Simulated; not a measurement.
# CeFN3, a composed functional: a self-consistent calculation at fixed positions

Program: an electronic-structure code (development build), plane waves with its own PAW datasets. The system is an isolated atom, molecule or cluster in a periodic box.

## Input

Lengths are in Å, energies in eV and positions fractional. Keys for the starting density, mixing and convergence are left out.

```yaml
crystal:
  lattice:
    - [16.263073, 0.0, 0.0]
    - [0.0, 16.263073, 0.0]
    - [0.0, 0.0, 16.263073]
  atoms:
    - { symbol: Ce, position: [0.5, 0.5, 0.5], spin: 1 }
    - { symbol: F, position: [0.662470377, 0.5, 0.5] }
    - { symbol: "N", position: [0.5, 0.639543687, 0.5] }
    - { symbol: "N", position: [0.360456313, 0.5, 0.5] }
    - { symbol: "N", position: [0.5, 0.360456313, 0.5] }
kpoints:
  mp_grid: { grid: [1, 1, 1], shift: [0.0, 0.0, 0.0] }
magnetization:
  spin_polarized: true
scf:
  occupations: { method: fermi_dirac }
hamiltonian:
  pseudopotentials: { kind: paw }
  xc: { exchange: rpbe, correlation: lda }
basis:
  ecutwfc: 420
```

## Result

- Free energy: -8638.9222 eV per cell, -1727.7844 eV per atom (its zero depends on the PAW datasets)
- Energy extrapolated to zero smearing: -8638.8246 eV per cell
- Valence electrons: 34
- k-points at the start of the run: 1 (the crystal's symmetry wasn't imposed)
- Spin: collinear
- Total spin moment of the cell: about 2.1 μB

Electrons near each atom are the smooth valence density's integral over a sphere (radii in Å: Ce 1.40, F 0.96, N 1.02). The spheres may overlap, only waves up to 11 Å⁻¹ are summed, and the values aren't ionic charges. The spin moments are the program's own, from other spheres that don't overlap.

| Atom | Electrons | Spin moment, μB |
|---|---|---|
| Ce 1 | 9.41 | 0.38 |
| F 2 | 6.56 | 0.03 |
| N 3 | 4.30 | 1.44 |
| N 4 | 4.31 | -1.49 |
| N 5 | 4.30 | 1.44 |

Long-wave Fourier components of the smooth valence density, as its integral over the cell times exp(-iG·r), in electrons:

| h k l | d, Å | Re | Im |
|---|---|---|---|
| 0 0 1 | 16.263 | -33.3 | 0.01 |
| 0 1 0 | 16.263 | -29.6 | 0.00 |
| 1 0 0 | 16.263 | -27.9 | 2.35 |
| 0 1 1 | 11.500 | 29.0 | -0.01 |
| 0 1 -1 | 11.500 | 29.0 | 0.01 |
| 1 0 1 | 11.500 | 27.3 | -2.34 |
| 1 0 -1 | 11.500 | 27.3 | -2.34 |
| 1 1 0 | 11.500 | 23.6 | -2.34 |
| 1 -1 0 | 11.500 | 23.6 | -2.34 |
| 1 1 1 | 9.389 | -23.2 | 2.34 |
| 1 1 -1 | 9.389 | -23.1 | 2.33 |
| 1 -1 1 | 9.389 | -23.2 | 2.34 |
| 1 -1 -1 | 9.389 | -23.1 | 2.33 |
| 0 0 2 | 8.132 | 31.5 | -0.02 |

This state isn't known to be the ground state.
